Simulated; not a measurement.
# CZn, a composed functional: a self-consistent calculation at fixed positions

Program: an electronic-structure code (development build), plane waves with its own PAW datasets. The cell is a known structure type with other elements put in, then strained and with its atoms displaced. It was generated, and needn't be a real material.

## Input

Lengths are in Å, energies in eV and positions fractional. Keys for the starting density, mixing and convergence are left out.

```yaml
crystal:
  lattice:
    - [2.764476, 0.001622, -0.022878]
    - [0.001622, 2.757314, -0.018391]
    - [-0.022878, -0.018391, 2.781025]
  atoms:
    - { symbol: C, position: [0.107465, 0.916323, 0.043867] }
    - { symbol: Zn, position: [0.442353, 0.435351, 0.529536] }
kpoints:
  mp_grid: { grid: [6, 6, 6], shift: [0.0, 0.0, 0.5] }
magnetization:
  spin_polarized: false
scf:
  occupations: { method: cold, width: 0.0182 }
  lower_state_search: "off"
hamiltonian:
  pseudopotentials: { kind: paw }
  xc:
    exchange: { pbe: { weight: 1.0, kappa: 0.87, mu: 0.1323 } }
    correlation: pbe
basis:
  ecutwfc: 420
```

## Result

- Free energy: -3522.5368 eV per cell, -1761.2684 eV per atom (its zero depends on the PAW datasets)
- Energy extrapolated to zero smearing: -3522.5368 eV per cell
- Valence electrons: 16
- k-points at the start of the run: 108
- Spin: not polarised

Electrons near each atom are the smooth valence density's integral over a sphere (radii in Å: C 1.06, Zn 1.40). The spheres may overlap, only waves up to 11 Å⁻¹ are summed, and the values aren't ionic charges.

| Atom | Electrons |
|---|---|
| C 1 | 3.44 |
| Zn 2 | 11.60 |

Long-wave Fourier components of the smooth valence density, as its integral over the cell times exp(-iG·r), in electrons:

| h k l | d, Å | Re | Im |
|---|---|---|---|
| 0 0 1 | 2.781 | -5.89 | 0.91 |
| 1 0 0 | 2.764 | -5.87 | -4.16 |
| 0 1 0 | 2.757 | -5.54 | -2.11 |
| 1 0 -1 | 1.977 | 6.36 | 2.90 |
| 0 1 -1 | 1.971 | 5.94 | 4.25 |
| 1 1 0 | 1.953 | 5.50 | 4.21 |
| 1 -1 0 | 1.951 | 6.61 | -1.20 |
| 0 1 1 | 1.945 | 7.03 | 1.61 |
| 1 0 1 | 1.944 | 6.71 | 0.31 |
| 1 1 -1 | 1.614 | -2.49 | -4.21 |
| 1 -1 -1 | 1.599 | -4.84 | -1.14 |
| 1 -1 1 | 1.595 | -5.00 | 0.68 |
| 1 1 1 | 1.583 | -3.85 | -3.03 |
| 0 0 2 | 1.390 | 4.36 | -1.75 |

This state isn't known to be the ground state.
